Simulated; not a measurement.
# Ru2TbSi2LaCo2B2, r2SCAN: a self-consistent calculation at fixed positions

Program: an electronic-structure code (development build), plane waves with its own PAW datasets. The cell is a stack of two films. It was generated, and needn't be a real material.

## Input

Lengths are in Å, energies in eV and positions fractional. Keys for the starting density, mixing and convergence are left out.

```yaml
crystal:
  lattice:
    - [5.7972, -0.036593, 0.060578]
    - [1.396046, -3.653449, 0.04224]
    - [0.087526, -0.06263, 8.205319]
  atoms:
    - { symbol: Ru, position: [0.975853, 0.011685, 0.11406] }
    - { symbol: Ru, position: [0.155909, 0.397868, 0.366662] }
    - { symbol: Tb, position: [0.555779, 0.668285, 0.260176] }
    - { symbol: Si, position: [0.932933, 0.011813, 0.434187] }
    - { symbol: Si, position: [0.192498, 0.363098, 0.068363] }
    - { symbol: La, position: [0.756243, 0.946851, 0.824438] }
    - { symbol: Co, position: [0.194317, 0.21126, 0.715539] }
    - { symbol: Co, position: [0.323346, 0.682193, 0.920967] }
    - { symbol: B, position: [0.870172, 0.375378, 0.58217] }
    - { symbol: B, position: [0.415772, 0.609669, 0.679292] }
kpoints:
  mp_grid: { grid: [4, 5, 3], shift: [0.0, 0.0, 0.0] }
magnetization:
  spin_polarized: false
scf:
  occupations: { method: fermi_dirac }
  lower_state_search: standard
hamiltonian:
  pseudopotentials: { kind: paw }
  xc: r2scan
basis:
  ecutwfc: 500
```

## Result

- Free energy: -39850.0144 eV per cell, -3985.0014 eV per atom (its zero depends on the PAW datasets)
- Energy extrapolated to zero smearing: -39849.8411 eV per cell
- Valence electrons: 110
- k-points at the start of the run: 31
- Spin: not polarised

Electrons near each atom are the smooth valence density's integral over a sphere (radii in Å: Ru 1.40, Tb 1.40, Si 1.40, La 1.40, Co 1.39, B 1.15). The spheres may overlap, only waves up to 11 Å⁻¹ are summed, and the values aren't ionic charges.

| Atom | Electrons |
|---|---|
| Ru 1 | 15.44 |
| Ru 2 | 15.30 |
| Tb 3 | 16.75 |
| Si 4 | 3.90 |
| Si 5 | 4.20 |
| La 6 | 8.28 |
| Co 7 | 16.59 |
| Co 8 | 17.10 |
| B 9 | 2.85 |
| B 10 | 2.43 |

Long-wave Fourier components of the smooth valence density, as its integral over the cell times exp(-iG·r), in electrons:

| h k l | d, Å | Re | Im |
|---|---|---|---|
| 0 0 1 | 8.203 | 11.7 | -5.24 |
| 1 0 0 | 5.402 | 7.98 | -25.2 |
| 1 0 1 | 4.541 | 9.15 | -1.00 |
| 1 0 -1 | 4.482 | -14.7 | -1.43 |
| 0 0 2 | 4.102 | -19.9 | 9.38 |
| 1 1 0 | 3.708 | 5.50 | -12.4 |
| 0 1 0 | 3.644 | -3.70 | 3.17 |
| 1 1 1 | 3.411 | 20.7 | -1.83 |
| 0 1 1 | 3.349 | 20.1 | 25.0 |
| 1 1 -1 | 3.348 | 29.2 | 9.61 |
| 0 1 -1 | 3.312 | -0.40 | 8.63 |
| 1 0 2 | 3.289 | 17.2 | -12.4 |
| 1 0 -2 | 3.244 | -2.34 | 11.5 |
| 1 1 2 | 2.786 | 8.78 | 11.1 |

This state isn't known to be the ground state.
